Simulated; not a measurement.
# Ag4Ga4Se8, PBE: a self-consistent calculation at fixed positions

Program: an electronic-structure code (development build), plane waves with its own PAW datasets. The cell is a slab in vacuum. It was generated, and needn't be a real material.

## Input

Lengths are in Å, energies in eV and positions fractional. Keys for the starting density, mixing and convergence are left out.

```yaml
crystal:
  lattice:
    - [6.000347, 0.0, 0.0]
    - [2.991088, -10.462354, 0.0]
    - [0.0, 0.0, 17.219685]
  atoms:
    - { symbol: Ag, position: [0.167576, 0.665054, 0.121951] }
    - { symbol: Ag, position: [0.417875, 0.170399, 0.297181] }
    - { symbol: Ag, position: [0.363905, 0.28646, 0.079918] }
    - { symbol: Ag, position: [0.631271, 0.788614, 0.255393] }
    - { symbol: Ga, position: [0.535102, 0.903944, 0.029253] }
    - { symbol: Ga, position: [0.792215, 0.413899, 0.215322] }
    - { symbol: Ga, position: [0.982272, 0.032104, 0.164862] }
    - { symbol: Ga, position: [0.237526, 0.545825, 0.339819] }
    - { symbol: Se, position: [0.416796, 0.73011, 0.008884] }
    - { symbol: Se, position: [0.659285, 0.226795, 0.186397] }
    - { symbol: Se, position: [0.216973, 0.076295, 0.061189] }
    - { symbol: Se, position: [0.453589, 0.585168, 0.242635] }
    - { symbol: Se, position: [0.015248, 0.477776, 0.104111] }
    - { symbol: Se, position: [0.22923, 0.984513, 0.27915] }
    - { symbol: Se, position: [0.82398, 0.862439, 0.134569] }
    - { symbol: Se, position: [0.075061, 0.376347, 0.322727] }
kpoints:
  mp_grid: { grid: [3, 2, 1], shift: [0.0, 0.5, 0.0] }
magnetization:
  spin_polarized: false
scf:
  occupations: { method: fermi_dirac }
  lower_state_search: "off"
hamiltonian:
  pseudopotentials: { kind: paw }
  xc: pbe
basis:
  ecutwfc: 420
```

## Result

- Free energy: -89247.7627 eV per cell, -5577.9852 eV per atom (its zero depends on the PAW datasets)
- Energy extrapolated to zero smearing: -89247.6280 eV per cell
- Valence electrons: 256
- k-points at the start of the run: 3
- Spin: not polarised

Electrons near each atom are the smooth valence density's integral over a sphere (radii in Å: Ag 1.40, Ga 1.40, Se 1.40). The spheres may overlap, only waves up to 11 Å⁻¹ are summed, and the values aren't ionic charges.

| Atom | Electrons |
|---|---|
| Ag 1 | 18.12 |
| Ag 2 | 18.01 |
| Ag 3 | 18.03 |
| Ag 4 | 17.91 |
| Ga 5 | 12.14 |
| Ga 6 | 12.06 |
| Ga 7 | 12.16 |
| Ga 8 | 12.03 |
| Se 9 | 14.99 |
| Se 10 | 15.12 |
| Se 11 | 15.07 |
| Se 12 | 15.16 |
| Se 13 | 15.01 |
| Se 14 | 14.96 |
| Se 15 | 15.13 |
| Se 16 | 15.06 |

Long-wave Fourier components of the smooth valence density, as its integral over the cell times exp(-iG·r), in electrons:

| h k l | d, Å | Re | Im |
|---|---|---|---|
| 0 0 1 | 17.220 | 89.3 | -183 |
| 0 1 0 | 10.462 | -0.62 | 2.44 |
| 0 1 1 | 8.941 | 6.48 | 22.1 |
| 0 1 -1 | 8.941 | 22.7 | 9.43 |
| 0 0 2 | 8.610 | -54.2 | -67.8 |
| 0 1 2 | 6.648 | 17.0 | 4.05 |
| 0 1 -2 | 6.648 | 3.65 | 24.4 |
| 1 0 0 | 5.769 | -19.9 | -42.5 |
| 1 1 0 | 5.767 | -25.0 | -1.54 |
| 0 0 3 | 5.740 | 16.1 | -3.12 |
| 1 0 1 | 5.470 | -26.3 | -3.72 |
| 1 0 -1 | 5.470 | 11.1 | -17.7 |
| 1 1 1 | 5.468 | 2.34 | 12.3 |
| 1 1 -1 | 5.468 | -8.01 | -14.5 |

This state isn't known to be the ground state.
